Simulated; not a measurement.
# TmS2K, a composed functional: a self-consistent calculation at fixed positions

Program: an electronic-structure code (development build), plane waves with its own PAW datasets. The cell is a known structure type with other elements put in, at an estimated volume. It was generated, and needn't be a real material.

## Input

Lengths are in Å, energies in eV and positions fractional. Keys for the starting density, mixing and convergence are left out.

```yaml
crystal:
  lattice:
    - [4.110112, 0.0, 0.0]
    - [-2.055056, 3.559463, 0.0]
    - [-2.055056, 1.186484, 6.915924]
  atoms:
    - { symbol: Tm, position: [0.0, 0.0, 0.0] }
    - { symbol: S, position: [0.25731, 0.74269, 0.77193] }
    - { symbol: S, position: [0.74269, 0.25731, 0.22807] }
    - { symbol: K, position: [0.5, 0.5, 0.5] }
kpoints:
  mp_grid: { grid: [3, 3, 2], shift: [0, 0, 0] }
magnetization:
  spin_polarized: false
scf:
  occupations: { method: fermi_dirac }
hamiltonian:
  pseudopotentials: { kind: paw }
  xc: { preset: r2scan0, exx: 0.224 }
basis:
  ecutwfc: 500
```

## Result

The hybrid ran on the mesh above. Its free energy and density were then corrected to a 5×5×3 mesh, by adding the change that an r2SCAN run showed between the two meshes.

- Free energy: -16278.0330 eV per cell, -4069.5083 eV per atom (its zero depends on the PAW datasets)
- Valence electrons: 44
- k-points at the start of the run: 8
- Spin: not polarised

Electrons near each atom are the smooth valence density's integral over a sphere (radii in Å: Tm 1.40, S 1.32, K 1.40). The spheres may overlap, only waves up to 11 Å⁻¹ are summed, and the values aren't ionic charges.

| Atom | Electrons |
|---|---|
| Tm 1 | 20.50 |
| S 2 | 5.37 |
| S 3 | 5.37 |
| K 4 | 7.91 |

Long-wave Fourier components of the smooth valence density, as its integral over the cell times exp(-iG·r), in electrons:

| h k l | d, Å | Re | Im |
|---|---|---|---|
| 0 0 1 | 6.916 | 14.4 | 0.00 |
| 0 1 0 | 3.508 | 10.8 | 0.00 |
| 1 -1 -1 | 3.508 | 10.8 | 0.00 |
| 1 0 0 | 3.508 | 10.8 | 0.00 |
| 0 0 2 | 3.458 | 16.0 | 0.00 |
| 0 1 1 | 3.367 | 15.7 | 0.00 |
| 1 0 -1 | 3.367 | 15.7 | 0.00 |
| 1 -1 0 | 3.367 | 15.7 | 0.00 |
| 0 1 -1 | 2.935 | 25.4 | 0.00 |
| 1 -1 -2 | 2.935 | 25.4 | 0.00 |
| 1 0 1 | 2.935 | 25.4 | 0.00 |
| 0 1 2 | 2.702 | 9.02 | 0.00 |
| 1 0 -2 | 2.702 | 9.02 | 0.00 |
| 1 -1 1 | 2.702 | 9.02 | 0.00 |

A later search on this cell and these settings reached a lower state, so the state above isn't the ground state.
